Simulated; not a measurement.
# BiF5, PBE: a self-consistent calculation at fixed positions

Program: an electronic-structure code (development build), plane waves with its own PAW datasets. The cell is strained, with displaced atoms. It was generated, and needn't be a real material.

## Input

Lengths are in Å, energies in eV and positions fractional. Keys for the starting density, mixing and convergence are left out.

```yaml
crystal:
  lattice:
    - [-0.028171, 0.147423, 4.127491]
    - [3.021749, -3.10719, 1.929871]
    - [3.22521, 3.28248, -1.972827]
  atoms:
    - { symbol: Bi, position: [0.988908, 0.994139, 0.962942] }
    - { symbol: F, position: [0.498612, 0.975678, 0.992195] }
    - { symbol: F, position: [0.117497, 0.162023, 0.382223] }
    - { symbol: F, position: [0.25248, 0.596397, 0.21301] }
    - { symbol: F, position: [0.937489, 0.809639, 0.605426] }
    - { symbol: F, position: [0.744822, 0.370769, 0.846372] }
kpoints:
  mp_grid: { grid: [5, 4, 4], shift: [0.0, 0.0, 0.0] }
magnetization:
  spin_polarized: false
scf:
  occupations: { method: fermi_dirac, width: 0.0303 }
  lower_state_search: "off"
hamiltonian:
  pseudopotentials: { kind: paw }
  xc: pbe
basis:
  ecutwfc: 420
```

## Result

- Free energy: -16433.3510 eV per cell, -2738.8918 eV per atom (its zero depends on the PAW datasets)
- Energy extrapolated to zero smearing: -16433.3510 eV per cell
- Valence electrons: 50
- k-points at the start of the run: 42
- Spin: not polarised

Electrons near each atom are the smooth valence density's integral over a sphere (radii in Å: Bi 1.40, F 0.96). The spheres may overlap, only waves up to 11 Å⁻¹ are summed, and the values aren't ionic charges.

| Atom | Electrons |
|---|---|
| Bi 1 | 13.78 |
| F 2 | 6.77 |
| F 3 | 6.65 |
| F 4 | 6.61 |
| F 5 | 6.76 |
| F 6 | 6.83 |

Long-wave Fourier components of the smooth valence density, as the integral over the cell of the density times exp(-iG·r), in electrons:

| h k l | d, Å | Re | Im |
|---|---|---|---|
| 0 0 1 | 4.638 | 12.0 | 1.29 |
| 0 1 0 | 4.387 | 12.6 | 0.86 |
| 1 0 0 | 3.599 | 12.7 | -1.19 |
| 1 0 -1 | 3.464 | 9.81 | 1.58 |
| 1 1 0 | 3.412 | 9.49 | 0.92 |
| 1 1 -1 | 3.376 | 6.60 | -4.05 |
| 0 1 -1 | 3.259 | 6.62 | -3.81 |
| 0 1 1 | 3.120 | 6.16 | 1.70 |
| 1 0 1 | 2.469 | -17.0 | 4.40 |
| 1 -1 0 | 2.408 | 3.09 | -0.70 |
| 1 1 1 | 2.377 | 4.48 | 0.63 |
| 1 0 -2 | 2.341 | 3.70 | 1.68 |
| 1 1 -2 | 2.341 | -16.5 | -5.14 |
| 1 -1 -1 | 2.339 | -16.4 | 1.62 |

This state isn't known to be the ground state.
